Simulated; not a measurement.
# Cu4Te6Hf2, PBEsol: a self-consistent calculation at fixed positions

Program: an electronic-structure code (development build), plane waves with its own PAW datasets. The cell is a slab in vacuum. It was generated, and needn't be a real material.

## Input

Lengths are in Å, energies in eV and positions fractional. Keys for the starting density, mixing and convergence are left out.

```yaml
crystal:
  lattice:
    - [7.149253, 0.0, 0.0]
    - [0.045526, 3.96011, 0.0]
    - [0.0, 0.0, 17.836393]
  atoms:
    - { symbol: Cu, position: [0.249488, 0.288743, 0.301894] }
    - { symbol: Cu, position: [0.961292, 0.311225, 0.401649] }
    - { symbol: Te, position: [0.468257, 0.781725, 0.26065] }
    - { symbol: Te, position: [0.778396, 0.737599, 0.440736] }
    - { symbol: Te, position: [0.790833, 0.841034, 0.079979] }
    - { symbol: Te, position: [0.240127, 0.341203, 0.08921] }
    - { symbol: Cu, position: [0.45258, 0.802003, 0.116975] }
    - { symbol: Cu, position: [0.595416, 0.279746, 0.034408] }
    - { symbol: Te, position: [0.885194, 0.312541, 0.267328] }
    - { symbol: Te, position: [0.303274, 0.336054, 0.46673] }
    - { symbol: Hf, position: [0.131688, 0.874816, 0.195035] }
    - { symbol: Hf, position: [0.090574, 0.783545, 0.524903] }
kpoints:
  mp_grid: { grid: [3, 5, 1], shift: [0.5, 0.5, 0.0] }
magnetization:
  spin_polarized: false
scf:
  occupations: { method: fermi_dirac }
  lower_state_search: "off"
hamiltonian:
  pseudopotentials: { kind: paw }
  xc: pbesol
basis:
  ecutwfc: 420
```

## Result

- Free energy: -98959.7071 eV per cell, -8246.6423 eV per atom (its zero depends on the PAW datasets)
- Energy extrapolated to zero smearing: -98959.6109 eV per cell
- Valence electrons: 224
- k-points at the start of the run: 8
- Spin: not polarised

Electrons near each atom are the smooth valence density's integral over a sphere (radii in Å: Cu 1.40, Te 1.40, Hf 1.40). The spheres may overlap, only waves up to 11 Å⁻¹ are summed, and the values aren't ionic charges.

| Atom | Electrons |
|---|---|
| Cu 1 | 18.56 |
| Cu 2 | 18.94 |
| Te 3 | 14.26 |
| Te 4 | 14.30 |
| Te 5 | 14.18 |
| Te 6 | 14.31 |
| Cu 7 | 18.89 |
| Cu 8 | 18.48 |
| Te 9 | 14.22 |
| Te 10 | 14.26 |
| Hf 11 | 24.06 |
| Hf 12 | 24.00 |

Long-wave Fourier components of the smooth valence density, as the integral over the cell of the density times exp(-iG·r), in electrons:

| h k l | d, Å | Re | Im |
|---|---|---|---|
| 0 0 1 | 17.836 | -11.3 | -122 |
| 0 0 2 | 8.918 | 24.1 | -25.2 |
| 1 0 0 | 7.149 | 20.8 | -32.3 |
| 1 0 1 | 6.636 | -71.7 | 7.74 |
| 1 0 -1 | 6.636 | -27.1 | 20.3 |
| 0 0 3 | 5.946 | -27.9 | -31.0 |
| 1 0 2 | 5.578 | -14.8 | 38.0 |
| 1 0 -2 | 5.578 | 15.4 | -1.59 |
| 1 0 3 | 4.571 | 4.25 | 44.3 |
| 1 0 -3 | 4.571 | -48.9 | 15.4 |
| 0 0 4 | 4.459 | 26.6 | -21.0 |
| 0 1 0 | 3.960 | 1.77 | 5.05 |
| 0 1 1 | 3.866 | 10.9 | -6.27 |
| 0 1 -1 | 3.866 | 18.7 | 2.67 |

This state isn't known to be the ground state.
